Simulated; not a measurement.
# SmS2Rb, a composed functional: a self-consistent calculation at fixed positions

Program: an electronic-structure code (development build), plane waves with its own PAW datasets. The cell is strained, with displaced atoms. It was generated, and needn't be a real material.

## Input

Lengths are in Å, energies in eV and positions fractional. Keys for the starting density, mixing and convergence are left out.

```yaml
crystal:
  lattice:
    - [2.018795, 3.586682, 0.004427]
    - [-2.099173, 3.633088, -0.0473]
    - [0.122015, -2.452156, 7.540065]
  atoms:
    - { symbol: Sm, position: [0.487132, 0.510401, 0.498484] }
    - { symbol: S, position: [0.237155, 0.209566, 0.689256] }
    - { symbol: S, position: [0.770006, 0.759965, 0.30198] }
    - { symbol: Rb, position: [0.003801, 0.038512, 0.016206] }
kpoints:
  mp_grid: { grid: [5, 5, 3], shift: [0.5, 0.5, 0.0] }
magnetization:
  spin_polarized: false
scf:
  occupations: { method: gaussian, width: 0.0157 }
  lower_state_search: standard
hamiltonian:
  pseudopotentials: { kind: paw }
  xc: { exchange: r2scan, correlation: pbe }
basis:
  ecutwfc: 500
```

## Result

- Free energy: -13349.6575 eV per cell, -3337.4144 eV per atom (its zero depends on the PAW datasets)
- Energy extrapolated to zero smearing: -13349.6565 eV per cell
- Valence electrons: 37
- k-points at the start of the run: 38
- Spin: not polarised

Electrons near each atom are the smooth valence density's integral over a sphere (radii in Å: Sm 1.40, S 1.32, Rb 1.40). The spheres may overlap, only waves up to 11 Å⁻¹ are summed, and the values aren't ionic charges.

| Atom | Electrons |
|---|---|
| Sm 1 | 13.61 |
| S 2 | 5.41 |
| S 3 | 5.43 |
| Rb 4 | 7.50 |

Long-wave Fourier components of the smooth valence density, as its integral over the cell times exp(-iG·r), in electrons:

| h k l | d, Å | Re | Im |
|---|---|---|---|
| 0 0 1 | 7.524 | -10.2 | -1.01 |
| 0 0 2 | 3.762 | 9.91 | -1.18 |
| 1 1 -1 | 3.570 | -4.29 | -0.87 |
| 0 1 0 | 3.550 | -3.87 | -0.44 |
| 1 0 0 | 3.508 | -4.06 | -0.92 |
| 0 1 -1 | 3.467 | 8.00 | -1.89 |
| 1 1 0 | 3.426 | 7.99 | -1.61 |
| 1 0 -1 | 3.364 | 7.99 | 1.38 |
| 1 1 -2 | 3.056 | 18.1 | -0.21 |
| 1 0 1 | 3.022 | 17.8 | 0.28 |
| 0 1 1 | 3.003 | 17.3 | -1.29 |
| 0 1 -2 | 2.858 | -1.72 | 0.65 |
| 1 1 1 | 2.803 | -1.79 | -1.27 |
| 1 0 -2 | 2.765 | -1.65 | -0.05 |

This state isn't known to be the ground state.
